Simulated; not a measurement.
# Cs2Cd2Br6, r2SCAN: a self-consistent calculation at fixed positions

Program: an electronic-structure code (development build), plane waves with its own PAW datasets. The cell is strained, with displaced atoms. It was generated, and needn't be a real material.

## Input

Lengths are in Å, energies in eV and positions fractional. Keys for the starting density, mixing and convergence are left out.

```yaml
crystal:
  lattice:
    - [5.42015, -0.205779, -5.45515]
    - [-0.054018, 5.493723, 0.15176]
    - [5.278019, 0.097742, 5.313019]
  atoms:
    - { symbol: Cs, position: [0.997797, 0.008574, 0.013331] }
    - { symbol: Cs, position: [0.494857, 0.002158, 0.492307] }
    - { symbol: Cd, position: [0.001068, 0.500813, 0.498783] }
    - { symbol: Cd, position: [0.504429, 0.490624, 0.002412] }
    - { symbol: Br, position: [0.252947, 0.489224, 0.751257] }
    - { symbol: Br, position: [0.758111, 0.488711, 0.248897] }
    - { symbol: Br, position: [0.997205, 0.006039, 0.505885] }
    - { symbol: Br, position: [0.500146, 0.001004, 0.99627] }
    - { symbol: Br, position: [0.24769, 0.496763, 0.250579] }
    - { symbol: Br, position: [0.755508, 0.503237, 0.743543] }
kpoints:
  mp_grid: { grid: [3, 4, 3], shift: [0.0, 0.5, 0.0] }
magnetization:
  spin_polarized: false
scf:
  occupations: { method: fermi_dirac, width: 0.0213 }
  lower_state_search: "off"
hamiltonian:
  pseudopotentials: { kind: paw }
  xc: r2scan
basis:
  ecutwfc: 500
```

## Result

- Free energy: -44679.8311 eV per cell, -4467.9831 eV per atom (its zero depends on the PAW datasets)
- Energy extrapolated to zero smearing: -44679.8311 eV per cell
- Valence electrons: 100
- k-points at the start of the run: 18
- Spin: not polarised

Electrons near each atom are the smooth valence density's integral over a sphere (radii in Å: Cs 1.40, Cd 1.40, Br 1.40). The spheres may overlap, only waves up to 11 Å⁻¹ are summed, and the values aren't ionic charges.

| Atom | Electrons |
|---|---|
| Cs 1 | 6.68 |
| Cs 2 | 6.68 |
| Cd 3 | 18.65 |
| Cd 4 | 18.60 |
| Br 5 | 6.16 |
| Br 6 | 6.18 |
| Br 7 | 6.15 |
| Br 8 | 6.15 |
| Br 9 | 6.16 |
| Br 10 | 6.16 |

Long-wave Fourier components of the smooth valence density, as the integral over the cell of the density times exp(-iG·r), in electrons:

| h k l | d, Å | Re | Im |
|---|---|---|---|
| 1 0 0 | 7.682 | 0.53 | 0.35 |
| 0 0 1 | 7.487 | -0.20 | -0.99 |
| 0 1 0 | 5.487 | -33.0 | -2.35 |
| 1 0 -1 | 5.377 | -33.0 | 0.86 |
| 1 0 1 | 5.347 | -33.0 | 0.30 |
| 1 -1 0 | 4.581 | -0.28 | -1.01 |
| 0 1 1 | 4.480 | -0.09 | -1.15 |
| 0 1 -1 | 4.373 | 0.39 | -1.06 |
| 1 1 0 | 4.357 | -0.56 | 0.34 |
| 1 -1 -1 | 3.951 | 31.4 | -1.53 |
| 1 -1 1 | 3.866 | 31.1 | -0.38 |
| 2 0 0 | 3.841 | 31.1 | 0.24 |
| 1 1 1 | 3.794 | 30.9 | -0.10 |
| 0 0 2 | 3.744 | 30.6 | -0.93 |

This state isn't known to be the ground state.
